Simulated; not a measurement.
# Ni3Se2Pb2, a composed functional: a self-consistent calculation at fixed positions

Program: an electronic-structure code (development build), plane waves with its own PAW datasets. The cell is strained, with displaced atoms. It was generated, and needn't be a real material.

## Input

Lengths are in Å, energies in eV and positions fractional. Keys for the starting density, mixing and convergence are left out.

```yaml
crystal:
  lattice:
    - [2.78799, 4.636673, 0.02162]
    - [-2.926399, 4.716584, 0.051084]
    - [0.021156, -3.082164, 4.57238]
  atoms:
    - { symbol: Ni, position: [0.057176, 0.957202, 0.491805] }
    - { symbol: Ni, position: [0.483487, 0.960787, 0.466375] }
    - { symbol: Ni, position: [0.964093, 0.520174, 0.525703] }
    - { symbol: Se, position: [0.300163, 0.248415, 0.82958] }
    - { symbol: Se, position: [0.73139, 0.759773, 0.142815] }
    - { symbol: Pb, position: [0.514919, 0.514171, 0.542993] }
    - { symbol: Pb, position: [0.022272, 0.020185, 0.017787] }
kpoints:
  mp_grid: { grid: [4, 4, 4], shift: [0.5, 0.0, 0.5] }
magnetization:
  spin_polarized: false
scf:
  occupations: { method: fermi_dirac, width: 0.0149 }
  lower_state_search: "off"
hamiltonian:
  pseudopotentials: { kind: paw }
  xc: { exchange: { pbe: 0.84, rpw86: 0.16 }, correlation: vwn5 }
basis:
  ecutwfc: 420
```

## Result

- Free energy: -52685.2042 eV per cell, -7526.4577 eV per atom (its zero depends on the PAW datasets)
- Energy extrapolated to zero smearing: -52685.2027 eV per cell
- Valence electrons: 114
- k-points at the start of the run: 32
- Spin: not polarised

Electrons near each atom are the smooth valence density's integral over a sphere (radii in Å: Ni 1.38, Se 1.40, Pb 1.40). The spheres may overlap, only waves up to 11 Å⁻¹ are summed, and the values aren't ionic charges.

| Atom | Electrons |
|---|---|
| Ni 1 | 18.29 |
| Ni 2 | 18.05 |
| Ni 3 | 17.76 |
| Se 4 | 15.45 |
| Se 5 | 15.43 |
| Pb 6 | 12.19 |
| Pb 7 | 12.10 |

Long-wave Fourier components of the smooth valence density, as its integral over the cell times exp(-iG·r), in electrons:

| h k l | d, Å | Re | Im |
|---|---|---|---|
| 0 1 0 | 4.674 | 15.9 | 9.71 |
| 0 0 1 | 4.596 | -31.9 | 1.30 |
| 1 0 0 | 4.543 | 8.74 | -3.58 |
| 1 1 -1 | 4.407 | 4.92 | 8.19 |
| 0 1 -1 | 3.983 | -16.5 | 0.57 |
| 1 0 -1 | 3.948 | -17.3 | 4.42 |
| 1 1 0 | 3.897 | -20.5 | -9.17 |
| 1 -1 0 | 2.856 | 19.6 | -12.3 |
| 0 1 1 | 2.849 | 19.6 | -17.0 |
| 1 0 1 | 2.801 | 14.5 | 2.95 |
| 1 2 -1 | 2.769 | 17.7 | -4.80 |
| 1 1 -2 | 2.754 | 11.8 | -8.24 |
| 2 1 -1 | 2.704 | 19.5 | 1.10 |
| 1 -1 -1 | 2.437 | 18.9 | 7.49 |

This state isn't known to be the ground state.
